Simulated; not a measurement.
# Ru2Mn2Bi3, a composed functional +U: a self-consistent calculation at fixed positions

Program: an electronic-structure code (development build), plane waves with its own PAW datasets. The cell is a crystal's, with a point defect. It was generated, and needn't be a real material.

## Input

Lengths are in Å, energies in eV and positions fractional. Keys for the starting density, mixing and convergence are left out.

```yaml
crystal:
  lattice:
    - [4.215814, 0.013175, 0.00517]
    - [0.013175, 4.237157, 0.032188]
    - [0.012731, 0.079254, 10.595141]
  atoms:
    - { symbol: Ru, position: [0.007127, 0.482616, 0.717924] }
    - { symbol: Ru, position: [0.531773, 0.032919, 0.277197] }
    - { symbol: Mn, position: [0.981713, 0.010509, 0.995479] }
    - { symbol: Mn, position: [0.542333, 0.513438, 0.999811] }
    - { symbol: Bi, position: [0.990108, 0.988734, 0.497105] }
    - { symbol: Bi, position: [0.499331, 0.468761, 0.496739] }
    - { symbol: Bi, position: [0.018982, 0.506284, 0.153148] }
kpoints:
  mp_grid: { grid: [4, 4, 2], shift: [0.5, 0.5, 0.0] }
magnetization:
  spin_polarized: false
scf:
  occupations: { method: fermi_dirac, width: 0.082 }
  lower_state_search: "off"
hamiltonian:
  pseudopotentials: { kind: paw }
  xc: { exchange: r2scan, correlation: pbe }
  hubbard:
    projectors: all-electron-ortho-atomic
    sites:
      - { species: Mn, l: d, u: 2.58, j: 0.87 }
      - { species: Ru, l: d, u: 1.47, j: 0.62 }
basis:
  ecutwfc: 500
```

## Result

- Free energy: -56796.2337 eV per cell, -8113.7477 eV per atom (its zero depends on the PAW datasets)
- Energy extrapolated to zero smearing: -56796.1422 eV per cell
- Valence electrons: 107
- k-points at the start of the run: 16
- Spin: not polarised

Electrons near each atom are the smooth valence density's integral over a sphere (radii in Å: Ru 1.40, Mn 1.40, Bi 1.40). The spheres may overlap, only waves up to 11 Å⁻¹ are summed, and the values aren't ionic charges.

| Atom | Electrons |
|---|---|
| Ru 1 | 14.59 |
| Ru 2 | 14.74 |
| Mn 3 | 14.02 |
| Mn 4 | 14.06 |
| Bi 5 | 12.88 |
| Bi 6 | 12.89 |
| Bi 7 | 12.94 |

Eigenvalues of the Hubbard occupation matrices (for one spin):

- Ru 1 4d: 0.59 0.59 0.75 0.92 0.93
- Ru 2 4d: 0.63 0.66 0.73 0.88 0.90
- Mn 3 3d: 0.06 0.13 0.87 0.89 0.94
- Mn 4 3d: 0.07 0.14 0.87 0.89 0.94

Long-wave Fourier components of the smooth valence density, as its integral over the cell times exp(-iG·r), in electrons:

| h k l | d, Å | Re | Im |
|---|---|---|---|
| 0 0 1 | 10.594 | 3.16 | -11.7 |
| 0 0 2 | 5.297 | 20.5 | -10.2 |
| 0 1 0 | 4.237 | -10.5 | -4.55 |
| 1 0 0 | 4.216 | 10.9 | 5.91 |
| 0 1 1 | 3.954 | -6.37 | -11.9 |
| 1 0 1 | 3.920 | 7.47 | 18.0 |
| 1 0 -1 | 3.914 | 3.83 | -12.1 |
| 0 1 -1 | 3.914 | -4.65 | 16.6 |
| 0 0 3 | 3.531 | 7.23 | -1.96 |
| 0 1 2 | 3.333 | 3.67 | 18.5 |
| 1 0 2 | 3.302 | -4.48 | -11.7 |
| 1 0 -2 | 3.295 | -0.56 | 18.6 |
| 0 1 -2 | 3.285 | 2.22 | -14.1 |
| 1 1 0 | 2.998 | 9.26 | 4.04 |

This state isn't known to be the ground state.
